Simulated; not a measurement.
# PbBiI2F2, r2SCAN: a self-consistent calculation at fixed positions

Program: an electronic-structure code (development build), plane waves with its own PAW datasets. The cell is a crystal's, with a point defect. It was generated, and needn't be a real material.

## Input

Lengths are in Å, energies in eV and positions fractional. Keys for the starting density, mixing and convergence are left out.

```yaml
crystal:
  lattice:
    - [4.248256, -0.02618, 0.029644]
    - [-0.02618, 4.305135, 0.029204]
    - [0.061562, 0.060648, 8.89858]
  atoms:
    - { symbol: Pb, position: [0.23801, 0.184574, 0.117841] }
    - { symbol: Bi, position: [0.749592, 0.67006, 0.828885] }
    - { symbol: I, position: [0.272658, 0.205215, 0.671126] }
    - { symbol: I, position: [0.759906, 0.649093, 0.311194] }
    - { symbol: F, position: [0.728548, 0.231528, 0.971202] }
    - { symbol: F, position: [0.247563, 0.771689, 0.999704] }
kpoints:
  mp_grid: { grid: [4, 4, 2], shift: [0.0, 0.5, 0.0] }
magnetization:
  spin_polarized: false
scf:
  occupations: { method: fermi_dirac }
  lower_state_search: "off"
hamiltonian:
  pseudopotentials: { kind: paw }
  xc: r2scan
basis:
  ecutwfc: 500
```

## Result

- Free energy: -41008.9169 eV per cell, -6834.8195 eV per atom (its zero depends on the PAW datasets)
- Energy extrapolated to zero smearing: -41008.8813 eV per cell
- Valence electrons: 77
- k-points at the start of the run: 16
- Spin: not polarised

Electrons near each atom are the smooth valence density's integral over a sphere (radii in Å: Pb 1.40, Bi 1.40, I 1.40, F 0.96). The spheres may overlap, only waves up to 11 Å⁻¹ are summed, and the values aren't ionic charges.

| Atom | Electrons |
|---|---|
| Pb 1 | 11.88 |
| Bi 2 | 12.56 |
| I 3 | 15.04 |
| I 4 | 15.10 |
| F 5 | 6.73 |
| F 6 | 6.76 |

Long-wave Fourier components of the smooth valence density, as its integral over the cell times exp(-iG·r), in electrons:

| h k l | d, Å | Re | Im |
|---|---|---|---|
| 0 0 1 | 8.897 | 15.9 | 3.76 |
| 0 0 2 | 4.449 | -9.45 | -0.62 |
| 0 1 0 | 4.305 | -3.69 | -1.73 |
| 1 0 0 | 4.248 | -1.04 | 0.81 |
| 0 1 1 | 3.896 | 10.4 | 3.07 |
| 1 0 1 | 3.854 | 6.36 | -4.01 |
| 0 1 -1 | 3.854 | -4.14 | -3.46 |
| 1 0 -1 | 3.812 | -5.71 | 1.69 |
| 0 1 2 | 3.115 | -18.6 | -17.4 |
| 1 0 2 | 3.094 | -32.3 | -6.51 |
| 0 1 -2 | 3.072 | 31.6 | 7.91 |
| 1 0 -2 | 3.051 | 31.4 | -8.00 |
| 1 -1 0 | 3.042 | 20.3 | -18.0 |
| 1 1 0 | 3.005 | -21.3 | -13.4 |

This state isn't known to be the ground state.
